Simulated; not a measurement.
# O4Se4TiGd4, PBE: a self-consistent calculation at fixed positions

Program: an electronic-structure code (development build), plane waves with its own PAW datasets. The cell is a slab in vacuum. It was generated, and needn't be a real material.

## Input

Lengths are in Å, energies in eV and positions fractional. Keys for the starting density, mixing and convergence are left out.

```yaml
crystal:
  lattice:
    - [3.870823, 0.0, 0.0]
    - [0.187344, -9.591544, 0.0]
    - [0.0, 0.0, 16.43053]
  atoms:
    - { symbol: O, position: [0.850396, 0.755319, 0.40548] }
    - { symbol: O, position: [0.322407, 0.842243, 0.292983] }
    - { symbol: Se, position: [0.34769, 0.192717, 0.233951] }
    - { symbol: Se, position: [0.355354, 0.037496, 0.026362] }
    - { symbol: Se, position: [0.85515, 0.56219, 0.234494] }
    - { symbol: Se, position: [0.847389, 0.666456, 0.036713] }
    - { symbol: Ti, position: [0.846809, 0.114526, 0.135955] }
    - { symbol: Gd, position: [0.34175, 0.416833, 0.103349] }
    - { symbol: Gd, position: [0.331743, 0.803146, 0.150291] }
    - { symbol: O, position: [0.837206, 0.301236, 0.087361] }
    - { symbol: O, position: [0.834752, 0.939417, 0.17845] }
    - { symbol: Gd, position: [0.321518, 0.648058, 0.370435] }
    - { symbol: Gd, position: [0.856035, 0.959144, 0.323297] }
kpoints:
  mp_grid: { grid: [5, 2, 1], shift: [0.0, 0.0, 0.0] }
magnetization:
  spin_polarized: false
scf:
  occupations: { method: fermi_dirac }
  lower_state_search: "off"
hamiltonian:
  pseudopotentials: { kind: paw }
  xc: pbe
basis:
  ecutwfc: 420
```

## Result

- Free energy: -63965.1307 eV per cell, -4920.3947 eV per atom (its zero depends on the PAW datasets)
- Energy extrapolated to zero smearing: -63963.4741 eV per cell
- Valence electrons: 172
- k-points at the start of the run: 6
- Spin: not polarised

Electrons near each atom are the smooth valence density's integral over a sphere (radii in Å: O 0.95, Se 1.40, Ti 1.40, Gd 1.40). The spheres may overlap, only waves up to 11 Å⁻¹ are summed, and the values aren't ionic charges.

| Atom | Electrons |
|---|---|
| O 1 | 5.62 |
| O 2 | 5.69 |
| Se 3 | 15.07 |
| Se 4 | 14.90 |
| Se 5 | 14.96 |
| Se 6 | 14.87 |
| Ti 7 | 11.38 |
| Gd 8 | 15.81 |
| Gd 9 | 15.79 |
| O 10 | 5.68 |
| O 11 | 5.74 |
| Gd 12 | 15.93 |
| Gd 13 | 15.91 |

Long-wave Fourier components of the smooth valence density, as its integral over the cell times exp(-iG·r), in electrons:

| h k l | d, Å | Re | Im |
|---|---|---|---|
| 0 0 1 | 16.430 | 47.5 | -117 |
| 0 1 0 | 9.591 | 11.1 | 26.6 |
| 0 1 1 | 8.283 | 19.6 | -22.8 |
| 0 1 -1 | 8.283 | -13.5 | -6.52 |
| 0 0 2 | 8.215 | -18.9 | -31.7 |
| 0 1 2 | 6.239 | -30.2 | 4.11 |
| 0 1 -2 | 6.239 | 17.7 | -0.86 |
| 0 0 3 | 5.477 | 12.5 | -24.7 |
| 0 2 0 | 4.796 | 1.81 | -19.2 |
| 0 1 3 | 4.756 | 17.6 | 27.9 |
| 0 1 -3 | 4.756 | -3.62 | 9.48 |
| 0 2 1 | 4.604 | -2.36 | -2.28 |
| 0 2 -1 | 4.604 | 14.1 | -1.98 |
| 0 2 2 | 4.142 | 8.79 | -3.06 |

This state isn't known to be the ground state.
